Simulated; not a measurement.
# Ru2Lu2, LDA: a self-consistent calculation at fixed positions

Program: an electronic-structure code (development build), plane waves with its own PAW datasets. The cell is a slab in vacuum. It was generated, and needn't be a real material.

## Input

Lengths are in Å, energies in eV and positions fractional. Keys for the starting density, mixing and convergence are left out.

```yaml
crystal:
  lattice:
    - [3.346804, 0.0, 0.0]
    - [-0.031615, 3.36283, 0.0]
    - [0.0, 0.0, 22.05395053]
  atoms:
    - { symbol: Ru, position: [0.486027, 0.50809, 0.45966662] }
    - { symbol: Ru, position: [0.495998, 0.518832, 0.61458152] }
    - { symbol: Lu, position: [0.997979, 0.972739, 0.38541848] }
    - { symbol: Lu, position: [0.981201, 0.002282, 0.53601573] }
kpoints:
  mp_grid: { grid: [5, 5, 1], shift: [0.5, 0.5, 0.0] }
magnetization:
  spin_polarized: false
scf:
  occupations: { method: fermi_dirac }
  lower_state_search: "off"
hamiltonian:
  pseudopotentials: { kind: paw }
  xc: lda
efield:
  axis: 3
  dipole_correction: true
basis:
  ecutwfc: 420
```

## Result

- Free energy: -40500.0026 eV per cell, -10125.0006 eV per atom (its zero depends on the PAW datasets)
- Energy extrapolated to zero smearing: -40499.8805 eV per cell
- Valence electrons: 82
- k-points at the start of the run: 13
- Spin: not polarised

Electrons near each atom are the smooth valence density's integral over a sphere (radii in Å: Ru 1.40, Lu 1.40). The spheres may overlap, only waves up to 11 Å⁻¹ are summed, and the values aren't ionic charges.

| Atom | Electrons |
|---|---|
| Ru 1 | 15.11 |
| Ru 2 | 14.75 |
| Lu 3 | 22.96 |
| Lu 4 | 23.08 |

Long-wave Fourier components of the smooth valence density, as the integral over the cell of the density times exp(-iG·r), in electrons:

| h k l | d, Å | Re | Im |
|---|---|---|---|
| 0 0 1 | 22.054 | -70.0 | -4.28 |
| 0 0 2 | 11.027 | 40.4 | 5.58 |
| 0 0 3 | 7.351 | -7.76 | -2.66 |
| 0 0 4 | 5.513 | -13.6 | -3.44 |
| 0 0 5 | 4.411 | 17.4 | 10.1 |
| 0 0 6 | 3.676 | -7.40 | -14.6 |
| 0 1 0 | 3.363 | 15.1 | 4.64 |
| 1 0 0 | 3.347 | 15.2 | 1.19 |
| 0 1 1 | 3.324 | -11.7 | -15.3 |
| 0 1 -1 | 3.324 | -14.5 | 8.23 |
| 1 0 1 | 3.309 | -13.5 | -13.2 |
| 1 0 -1 | 3.309 | -12.7 | 10.8 |
| 0 1 2 | 3.217 | 5.88 | 15.4 |
| 0 1 -2 | 3.217 | 10.2 | -13.7 |

This state isn't known to be the ground state.
